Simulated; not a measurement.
# B2V, a composed functional: a self-consistent calculation at fixed positions

Program: an electronic-structure code (development build), plane waves with its own PAW datasets. The cell is a known structure type with other elements put in, at an estimated volume. It was generated, and needn't be a real material.

## Input

Lengths are in Å, energies in eV and positions fractional. Keys for the starting density, mixing and convergence are left out.

```yaml
crystal:
  lattice:
    - [1.478444, 2.560736, 0.0]
    - [-1.478444, 2.560736, 0.0]
    - [0.0, 0.0, 3.167684]
  atoms:
    - { symbol: B, position: [0.3333, 0.3334, 0.5] }
    - { symbol: B, position: [0.6666, 0.6667, 0.5] }
    - { symbol: V, position: [0.0, 0.0, 0.0], spin: 2.0 }
kpoints:
  mp_grid: { grid: [7, 7, 6], shift: [0, 0, 0] }
magnetization:
  spin_polarized: true
scf:
  occupations: { method: fermi_dirac }
hamiltonian:
  pseudopotentials: { kind: paw }
  xc: { preset: r2scan0, exx: 0.284 }
basis:
  ecutwfc: 500
```

## Result

- Free energy: -3230.0454 eV per cell, -1076.6818 eV per atom (its zero depends on the PAW datasets)
- Energy extrapolated to zero smearing: -3230.0441 eV per cell
- Valence electrons: 19
- k-points at the start of the run: 64
- Spin: collinear
- Total spin moment of the cell: about 0.9 μB

Electrons near each atom are the smooth valence density's integral over a sphere (radii in Å: B 1.15, V 1.40). The spheres may overlap, only waves up to 11 Å⁻¹ are summed, and the values aren't ionic charges. The spin moments are the program's own, from other spheres that don't overlap.

| Atom | Electrons | Spin moment, μB |
|---|---|---|
| B 1 | 3.59 | 0.00 |
| B 2 | 3.59 | 0.00 |
| V 3 | 12.71 | 0.82 |

Long-wave Fourier components of the smooth valence density, as its integral over the cell times exp(-iG·r), in electrons:

| h k l | d, Å | Re | Im |
|---|---|---|---|
| 0 0 1 | 3.168 | 5.56 | 0.00 |
| 0 1 0 | 2.561 | 6.21 | 0.00 |
| 1 0 0 | 2.561 | 6.21 | 0.00 |
| 1 1 0 | 2.561 | 6.21 | 0.00 |
| 0 1 1 | 1.991 | 6.11 | 0.00 |
| 0 1 -1 | 1.991 | 6.11 | 0.00 |
| 1 0 1 | 1.991 | 6.11 | 0.00 |
| 1 0 -1 | 1.991 | 6.11 | 0.00 |
| 1 1 1 | 1.991 | 6.11 | 0.00 |
| 1 1 -1 | 1.991 | 6.11 | 0.00 |
| 0 0 2 | 1.584 | 4.29 | 0.00 |
| 1 -1 0 | 1.478 | 3.72 | 0.00 |
| 1 2 0 | 1.478 | 3.72 | 0.00 |
| 2 1 0 | 1.478 | 3.72 | 0.00 |

This state isn't known to be the ground state.
